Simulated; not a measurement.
# S6Li7SbAs, PBE: a self-consistent calculation at fixed positions

Program: an electronic-structure code (development build), plane waves with its own PAW datasets. The cell is a crystal's, with a point defect. It was generated, and needn't be a real material.

## Input

Lengths are in Å, energies in eV and positions fractional. Keys for the starting density, mixing and convergence are left out.

```yaml
crystal:
  lattice:
    - [6.35455, -0.077178, -0.042183]
    - [-3.244114, 5.739764, 0.12793]
    - [0.005231, -3.685762, 5.885159]
  atoms:
    - { symbol: S, position: [0.408434, 0.20527, 0.242869] }
    - { symbol: S, position: [0.054473, 0.441274, 0.234387] }
    - { symbol: S, position: [0.800076, 0.83873, 0.242616] }
    - { symbol: Li, position: [0.433191, 0.57746, 0.329836] }
    - { symbol: Li, position: [0.755116, 0.198435, 0.335601] }
    - { symbol: Li, position: [0.128181, 0.887306, 0.318882] }
    - { symbol: S, position: [0.908015, 0.516645, 0.752917] }
    - { symbol: S, position: [0.247273, 0.127038, 0.749466] }
    - { symbol: S, position: [0.638512, 0.867733, 0.769672] }
    - { symbol: Li, position: [0.528837, 0.450042, 0.663087] }
    - { symbol: Li, position: [0.229428, 0.749617, 0.665434] }
    - { symbol: Li, position: [0.917278, 0.134512, 0.67034] }
    - { symbol: Li, position: [0.658684, 0.312952, 5.8e-05] }
    - { symbol: Sb, position: [0.989126, 0.988979, 0.995001] }
    - { symbol: As, position: [0.345533, 0.641605, 0.009057] }
kpoints:
  mp_grid: { grid: [4, 4, 3], shift: [0.5, 0.5, 0.5] }
magnetization:
  spin_polarized: false
scf:
  occupations: { method: fermi_dirac }
  lower_state_search: "off"
hamiltonian:
  pseudopotentials: { kind: paw }
  xc: pbe
basis:
  ecutwfc: 420
```

## Result

- Free energy: -18193.9418 eV per cell, -1212.9295 eV per atom (its zero depends on the PAW datasets)
- Energy extrapolated to zero smearing: -18193.8675 eV per cell
- Valence electrons: 87
- k-points at the start of the run: 24
- Spin: not polarised

Electrons near each atom are the smooth valence density's integral over a sphere (radii in Å: S 1.32, Li 1.40, Sb 1.40, As 1.40). The spheres may overlap, only waves up to 11 Å⁻¹ are summed, and the values aren't ionic charges.

| Atom | Electrons |
|---|---|
| S 1 | 5.54 |
| S 2 | 5.54 |
| S 3 | 5.57 |
| Li 4 | 3.58 |
| Li 5 | 3.33 |
| Li 6 | 3.53 |
| S 7 | 5.47 |
| S 8 | 5.51 |
| S 9 | 5.64 |
| Li 10 | 3.36 |
| Li 11 | 3.42 |
| Li 12 | 3.42 |
| Li 13 | 2.90 |
| Sb 14 | 13.52 |
| As 15 | 13.79 |

Long-wave Fourier components of the smooth valence density, as its integral over the cell times exp(-iG·r), in electrons:

| h k l | d, Å | Re | Im |
|---|---|---|---|
| 0 0 1 | 5.953 | 22.6 | -0.49 |
| 1 -1 0 | 5.394 | 9.57 | 9.65 |
| 0 1 -1 | 5.369 | 5.22 | 6.71 |
| 1 0 0 | 5.262 | 6.01 | -7.10 |
| 0 1 0 | 4.887 | 3.86 | 7.02 |
| 1 -1 1 | 4.685 | 8.07 | 9.26 |
| 1 0 -1 | 4.664 | 5.06 | -7.09 |
| 1 -1 -1 | 3.544 | 4.79 | 9.05 |
| 1 0 1 | 3.477 | 1.71 | -5.54 |
| 0 1 -2 | 3.451 | 1.24 | 5.16 |
| 1 -2 1 | 3.294 | 6.66 | -4.46 |
| 1 1 -1 | 3.227 | 7.18 | 3.54 |
| 2 -1 0 | 3.176 | 7.03 | -1.93 |
| 0 1 1 | 3.079 | 1.37 | 8.11 |

This state isn't known to be the ground state.
